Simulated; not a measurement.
# Ni4H4Sn4Ce4, PBE: a self-consistent calculation at fixed positions

Program: an electronic-structure code (development build), plane waves with its own PAW datasets. The cell is strained, with displaced atoms. It was generated, and needn't be a real material.

## Input

Lengths are in Å, energies in eV and positions fractional. Keys for the starting density, mixing and convergence are left out.

```yaml
crystal:
  lattice:
    - [7.322732, -0.224368, -0.007294]
    - [-0.261815, 8.370506, 0.188074]
    - [-0.004432, 0.097934, 4.484105]
  atoms:
    - { symbol: Ni, position: [0.786802, 0.886486, 0.216953] }
    - { symbol: Ni, position: [0.228422, 0.09939, 0.709746] }
    - { symbol: Ni, position: [0.714103, 0.399177, 0.695911] }
    - { symbol: Ni, position: [0.271066, 0.586329, 0.250971] }
    - { symbol: H, position: [0.427924, 0.069699, 0.731468] }
    - { symbol: H, position: [0.550483, 0.944481, 0.271941] }
    - { symbol: H, position: [0.055614, 0.578733, 0.27563] }
    - { symbol: H, position: [0.934313, 0.424033, 0.769532] }
    - { symbol: Sn, position: [0.640811, 0.573731, 0.236653] }
    - { symbol: Sn, position: [0.317696, 0.417487, 0.754972] }
    - { symbol: Sn, position: [0.813774, 0.053497, 0.773667] }
    - { symbol: Sn, position: [0.178765, 0.936023, 0.247447] }
    - { symbol: Ce, position: [0.019892, 0.320987, 0.213628] }
    - { symbol: Ce, position: [0.002821, 0.691444, 0.732693] }
    - { symbol: Ce, position: [0.497414, 0.794665, 0.697181] }
    - { symbol: Ce, position: [0.530142, 0.207537, 0.191433] }
kpoints:
  mp_grid: { grid: [3, 2, 4], shift: [0.0, 0.0, 0.0] }
magnetization:
  spin_polarized: false
scf:
  occupations: { method: fermi_dirac }
  lower_state_search: "off"
hamiltonian:
  pseudopotentials: { kind: paw }
  xc: pbe
basis:
  ecutwfc: 420
```

## Result

- Free energy: -73829.0484 eV per cell, -4614.3155 eV per atom (its zero depends on the PAW datasets)
- Energy extrapolated to zero smearing: -73828.6026 eV per cell
- Valence electrons: 180
- k-points at the start of the run: 14
- Spin: not polarised

Electrons near each atom are the smooth valence density's integral over a sphere (radii in Å: Ni 1.38, H 0.66, Sn 1.40, Ce 1.40). The spheres may overlap, only waves up to 11 Å⁻¹ are summed, and the values aren't ionic charges.

| Atom | Electrons |
|---|---|
| Ni 1 | 17.64 |
| Ni 2 | 17.75 |
| Ni 3 | 17.64 |
| Ni 4 | 17.78 |
| H 5 | 0.71 |
| H 6 | 0.66 |
| H 7 | 0.72 |
| H 8 | 0.70 |
| Sn 9 | 12.41 |
| Sn 10 | 12.41 |
| Sn 11 | 12.37 |
| Sn 12 | 12.33 |
| Ce 13 | 9.36 |
| Ce 14 | 9.35 |
| Ce 15 | 9.38 |
| Ce 16 | 9.37 |

Long-wave Fourier components of the smooth valence density, as its integral over the cell times exp(-iG·r), in electrons:

| h k l | d, Å | Re | Im |
|---|---|---|---|
| 0 1 0 | 8.352 | -2.86 | 0.27 |
| 1 0 0 | 7.312 | -2.56 | -1.83 |
| 1 -1 0 | 5.678 | 17.4 | 0.27 |
| 1 1 0 | 5.341 | 11.7 | 4.36 |
| 0 0 1 | 4.481 | -2.17 | -0.90 |
| 0 2 0 | 4.176 | 26.1 | 4.20 |
| 0 1 1 | 4.023 | 32.0 | 3.38 |
| 0 1 -1 | 3.878 | -25.3 | -2.48 |
| 1 0 1 | 3.821 | 1.36 | 3.02 |
| 1 0 -1 | 3.820 | 2.76 | 4.78 |
| 1 -2 0 | 3.727 | 31.1 | -7.22 |
| 2 0 0 | 3.656 | -50.1 | -6.33 |
| 1 -1 -1 | 3.570 | -15.9 | 9.84 |
| 1 2 0 | 3.534 | -28.6 | -1.97 |

This state isn't known to be the ground state.
